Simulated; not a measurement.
# S4GaInCd, PBE: a self-consistent calculation at fixed positions

Program: an electronic-structure code (development build), plane waves with its own PAW datasets. The cell is strained, with displaced atoms. It was generated, and needn't be a real material.

## Input

Lengths are in Å, energies in eV and positions fractional. Keys for the starting density, mixing and convergence are left out.

```yaml
crystal:
  lattice:
    - [3.841838, 0.039179, 0.011845]
    - [-1.886989, 3.238247, 0.040341]
    - [0.038499, 0.173633, 12.897939]
  atoms:
    - { symbol: S, position: [0.000604, 0.999092, 0.338753] }
    - { symbol: S, position: [0.359618, 0.676956, 0.10036] }
    - { symbol: Ga, position: [0.33682, 0.66188, 0.293286] }
    - { symbol: In, position: [0.328637, 0.655125, 0.799864] }
    - { symbol: Cd, position: [0.014636, 0.98538, 0.531052] }
    - { symbol: S, position: [0.660864, 0.330369, 0.916195] }
    - { symbol: S, position: [0.32944, 0.675041, 0.618105] }
kpoints:
  mp_grid: { grid: [5, 6, 2], shift: [0.0, 0.0, 0.0] }
magnetization:
  spin_polarized: false
scf:
  occupations: { method: fermi_dirac }
  lower_state_search: "off"
hamiltonian:
  pseudopotentials: { kind: paw }
  xc: pbe
basis:
  ecutwfc: 420
```

## Result

- Free energy: -21243.8409 eV per cell, -3034.8344 eV per atom (its zero depends on the PAW datasets)
- Energy extrapolated to zero smearing: -21243.7777 eV per cell
- Valence electrons: 70
- k-points at the start of the run: 32
- Spin: not polarised

Electrons near each atom are the smooth valence density's integral over a sphere (radii in Å: S 1.32, Ga 1.40, In 1.40, Cd 1.40). The spheres may overlap, only waves up to 11 Å⁻¹ are summed, and the values aren't ionic charges.

| Atom | Electrons |
|---|---|
| S 1 | 5.53 |
| S 2 | 4.95 |
| Ga 3 | 12.30 |
| In 4 | 11.47 |
| Cd 5 | 18.93 |
| S 6 | 5.11 |
| S 7 | 5.56 |

Long-wave Fourier components of the smooth valence density, as its integral over the cell times exp(-iG·r), in electrons:

| h k l | d, Å | Re | Im |
|---|---|---|---|
| 0 0 1 | 12.894 | -16.2 | 1.96 |
| 0 0 2 | 6.447 | -0.11 | 4.66 |
| 0 0 3 | 4.298 | -8.57 | 13.4 |
| 1 0 0 | 3.339 | 3.53 | -19.2 |
| 1 -1 0 | 3.279 | 4.57 | 15.5 |
| 0 1 0 | 3.256 | 3.56 | 18.7 |
| 1 0 1 | 3.247 | -18.6 | 4.17 |
| 0 0 4 | 3.224 | 7.90 | -27.8 |
| 1 0 -1 | 3.217 | -15.2 | 2.92 |
| 1 -1 -1 | 3.185 | -18.9 | 0.91 |
| 0 1 1 | 3.178 | -14.2 | -3.56 |
| 1 -1 1 | 3.171 | -12.8 | 0.25 |
| 0 1 -1 | 3.137 | -18.5 | -3.29 |
| 1 0 2 | 2.988 | 18.3 | 5.42 |

This state isn't known to be the ground state.
